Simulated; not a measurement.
# Ni4As4Se4, PBEsol: a self-consistent calculation at fixed positions

Program: an electronic-structure code (development build), plane waves with its own PAW datasets. The cell is a slab in vacuum. It was generated, and needn't be a real material.

## Input

Lengths are in Å, energies in eV and positions fractional. Keys for the starting density, mixing and convergence are left out.

```yaml
crystal:
  lattice:
    - [5.951021, 0.0, 0.0]
    - [0.006444, -5.960992, 0.0]
    - [0.0, 0.0, 12.98983]
  atoms:
    - { symbol: Ni, position: [0.992746, 0.996595, 0.027272] }
    - { symbol: Ni, position: [0.979163, 0.512191, 0.256202] }
    - { symbol: Ni, position: [0.509853, 0.504265, 0.034978] }
    - { symbol: Ni, position: [0.50649, 0.995202, 0.258163] }
    - { symbol: As, position: [0.61726, 0.625918, 0.31158] }
    - { symbol: As, position: [0.368239, 0.885792, 0.080465] }
    - { symbol: As, position: [0.874539, 0.120751, 0.201998] }
    - { symbol: As, position: [0.090967, 0.371305, 0.429215] }
    - { symbol: Se, position: [0.36037, 0.376736, 0.202105] }
    - { symbol: Se, position: [0.620173, 0.116767, 0.427147] }
    - { symbol: Se, position: [0.117786, 0.87187, 0.303332] }
    - { symbol: Se, position: [0.875282, 0.612248, 0.085181] }
kpoints:
  mp_grid: { grid: [3, 3, 1], shift: [0.5, 0.5, 0.0] }
magnetization:
  spin_polarized: false
scf:
  occupations: { method: fermi_dirac, width: 0.0132 }
  lower_state_search: "off"
hamiltonian:
  pseudopotentials: { kind: paw }
  xc: pbesol
basis:
  ecutwfc: 420
```

## Result

- Free energy: -64164.0790 eV per cell, -5347.0066 eV per atom (its zero depends on the PAW datasets)
- Energy extrapolated to zero smearing: -64164.0777 eV per cell
- Valence electrons: 196
- k-points at the start of the run: 5
- Spin: not polarised

Electrons near each atom are the smooth valence density's integral over a sphere (radii in Å: Ni 1.38, As 1.40, Se 1.40). The spheres may overlap, only waves up to 11 Å⁻¹ are summed, and the values aren't ionic charges.

| Atom | Electrons |
|---|---|
| Ni 1 | 17.29 |
| Ni 2 | 17.88 |
| Ni 3 | 17.33 |
| Ni 4 | 17.79 |
| As 5 | 13.84 |
| As 6 | 13.78 |
| As 7 | 13.96 |
| As 8 | 13.50 |
| Se 9 | 14.97 |
| Se 10 | 14.71 |
| Se 11 | 14.96 |
| Se 12 | 14.94 |

Long-wave Fourier components of the smooth valence density, as its integral over the cell times exp(-iG·r), in electrons:

| h k l | d, Å | Re | Im |
|---|---|---|---|
| 0 0 1 | 12.990 | 30.3 | -128 |
| 0 0 2 | 6.495 | -15.0 | -9.57 |
| 0 1 0 | 5.961 | 0.67 | 2.10 |
| 1 0 0 | 5.951 | 2.66 | 5.34 |
| 0 1 1 | 5.418 | 0.77 | 21.1 |
| 0 1 -1 | 5.418 | -4.53 | 20.1 |
| 1 0 1 | 5.410 | 3.38 | -2.40 |
| 1 0 -1 | 5.410 | -1.65 | -0.09 |
| 0 1 2 | 4.392 | 7.17 | 1.41 |
| 0 1 -2 | 4.392 | -5.57 | -6.52 |
| 1 0 2 | 4.388 | -2.04 | 1.95 |
| 1 0 -2 | 4.388 | 2.15 | 2.45 |
| 0 0 3 | 4.330 | 27.1 | -8.89 |
| 1 1 0 | 4.214 | -1.80 | -1.89 |

This state isn't known to be the ground state.
